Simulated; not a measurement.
# IrRb2F6, PBE: a self-consistent calculation at fixed positions

Program: an electronic-structure code (development build), plane waves with its own PAW datasets. The cell matches entry 2216659 of the Crystallography Open Database, at 0.982 times its volume per atom.

## Input

Lengths are in Å, energies in eV and positions fractional. Keys for the starting density, mixing and convergence are left out.

```yaml
crystal:
  lattice:
    - [2.967502, 5.139865, 0.0]
    - [-2.967502, 5.139865, 0.0]
    - [0.0, 0.0, 4.764363]
  atoms:
    - { symbol: Ir, position: [0.0, 0.0, 0.5] }
    - { symbol: Rb, position: [0.6667, 0.6666, 0.20338] }
    - { symbol: Rb, position: [0.3333, 0.3334, 0.79662] }
    - { symbol: F, position: [0.15652, 0.15648, 0.2798] }
    - { symbol: F, position: [0.687, 0.15652, 0.2798] }
    - { symbol: F, position: [0.15648, 0.687, 0.2798] }
    - { symbol: F, position: [0.313, 0.84352, 0.7202] }
    - { symbol: F, position: [0.84352, 0.84348, 0.7202] }
    - { symbol: F, position: [0.84348, 0.313, 0.7202] }
kpoints:
  mp_grid: { grid: [4, 4, 4], shift: [0.0, 0.0, 0.5] }
magnetization:
  spin_polarized: false
scf:
  occupations: { method: fermi_dirac, width: 0.1326 }
  lower_state_search: "off"
hamiltonian:
  pseudopotentials: { kind: paw }
  xc: pbe
basis:
  ecutwfc: 420
```

## Result

- Free energy: -23323.2562 eV per cell, -2591.4729 eV per atom (its zero depends on the PAW datasets)
- Energy extrapolated to zero smearing: -23323.0825 eV per cell
- Valence electrons: 77
- k-points at the start of the run: 20
- Spin: not polarised

Electrons near each atom are the smooth valence density's integral over a sphere (radii in Å: Ir 1.40, Rb 1.40, F 0.96). The spheres may overlap, only waves up to 11 Å⁻¹ are summed, and the values aren't ionic charges.

| Atom | Electrons |
|---|---|
| Ir 1 | 16.77 |
| Rb 2 | 7.45 |
| Rb 3 | 7.45 |
| F 4 | 6.73 |
| F 5 | 6.73 |
| F 6 | 6.73 |
| F 7 | 6.73 |
| F 8 | 6.73 |
| F 9 | 6.73 |

Long-wave Fourier components of the smooth valence density, as its integral over the cell times exp(-iG·r), in electrons:

| h k l | d, Å | Re | Im |
|---|---|---|---|
| 1 0 0 | 5.140 | 16.4 | 0.00 |
| 1 1 0 | 5.140 | 16.4 | 0.00 |
| 0 1 0 | 5.140 | 16.4 | 0.00 |
| 0 0 1 | 4.764 | -16.7 | 0.00 |
| 1 0 1 | 3.494 | -14.3 | 0.00 |
| 1 0 -1 | 3.494 | -13.6 | 0.00 |
| 1 1 1 | 3.494 | -13.6 | 0.00 |
| 1 1 -1 | 3.494 | -14.3 | 0.00 |
| 0 1 1 | 3.494 | -14.3 | 0.00 |
| 0 1 -1 | 3.494 | -13.6 | 0.00 |
| 2 1 0 | 2.967 | 7.35 | 0.01 |
| 1 2 0 | 2.967 | 7.35 | -0.01 |
| 1 -1 0 | 2.967 | 7.35 | -0.01 |
| 2 0 0 | 2.570 | -9.70 | 0.00 |

This state isn't known to be the ground state.
